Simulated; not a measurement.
# Ir2Br6, r2SCAN: a self-consistent calculation at fixed positions

Program: an electronic-structure code (development build), plane waves with its own PAW datasets. The cell is a known structure type with other elements put in, then strained and with its atoms displaced. It was generated, and needn't be a real material.

## Input

Lengths are in Å, energies in eV and positions fractional. Keys for the starting density, mixing and convergence are left out.

```yaml
crystal:
  lattice:
    - [6.301478, 0.26196, -0.027773]
    - [0.26196, 5.979122, -0.00366]
    - [-0.027773, -0.00366, 6.145198]
  atoms:
    - { symbol: Ir, position: [0.036667, 0.983302, 0.982221] }
    - { symbol: Ir, position: [0.52267, 0.479893, 0.511983] }
    - { symbol: Br, position: [0.24682, 0.988013, 0.550216] }
    - { symbol: Br, position: [0.52798, 0.746732, 0.004231] }
    - { symbol: Br, position: [0.721072, 0.954535, 0.473643] }
    - { symbol: Br, position: [0.502161, 0.283865, 0.998522] }
    - { symbol: Br, position: [0.019485, 0.50308, 0.720913] }
    - { symbol: Br, position: [0.002742, 0.451367, 0.249137] }
kpoints:
  mp_grid: { grid: [3, 3, 3], shift: [0.5, 0.5, 0.0] }
magnetization:
  spin_polarized: false
scf:
  occupations: { method: methfessel_paxton, width: 0.1154 }
  lower_state_search: "off"
hamiltonian:
  pseudopotentials: { kind: paw }
  xc: r2scan
basis:
  ecutwfc: 500
```

## Result

- Free energy: -40642.5592 eV per cell, -5080.3199 eV per atom (its zero depends on the PAW datasets)
- Energy extrapolated to zero smearing: -40642.5572 eV per cell
- Valence electrons: 76
- k-points at the start of the run: 14
- Spin: not polarised

Electrons near each atom are the smooth valence density's integral over a sphere (radii in Å: Ir 1.40, Br 1.40). The spheres may overlap, only waves up to 11 Å⁻¹ are summed, and the values aren't ionic charges.

| Atom | Electrons |
|---|---|
| Ir 1 | 15.17 |
| Ir 2 | 15.18 |
| Br 3 | 5.86 |
| Br 4 | 5.84 |
| Br 5 | 5.86 |
| Br 6 | 5.83 |
| Br 7 | 5.86 |
| Br 8 | 5.87 |

Long-wave Fourier components of the smooth valence density, as the integral over the cell of the density times exp(-iG·r), in electrons:

| h k l | d, Å | Re | Im |
|---|---|---|---|
| 1 0 0 | 6.284 | -1.03 | -1.09 |
| 0 0 1 | 6.145 | -0.75 | 3.38 |
| 0 1 0 | 5.963 | -1.25 | 0.23 |
| 1 1 0 | 4.522 | 15.6 | -3.07 |
| 1 0 -1 | 4.413 | 13.3 | -4.49 |
| 1 0 1 | 4.374 | 18.9 | -3.36 |
| 0 1 -1 | 4.281 | 17.6 | 0.38 |
| 0 1 1 | 4.278 | 15.2 | 2.48 |
| 1 -1 0 | 4.152 | 17.3 | -5.61 |
| 1 1 -1 | 3.654 | 1.92 | -3.72 |
| 1 1 1 | 3.630 | 2.26 | 1.32 |
| 1 -1 -1 | 3.449 | -1.67 | -2.66 |
| 1 -1 1 | 3.432 | 4.69 | 0.90 |
| 2 0 0 | 3.142 | 24.8 | -10.7 |

This state isn't known to be the ground state.
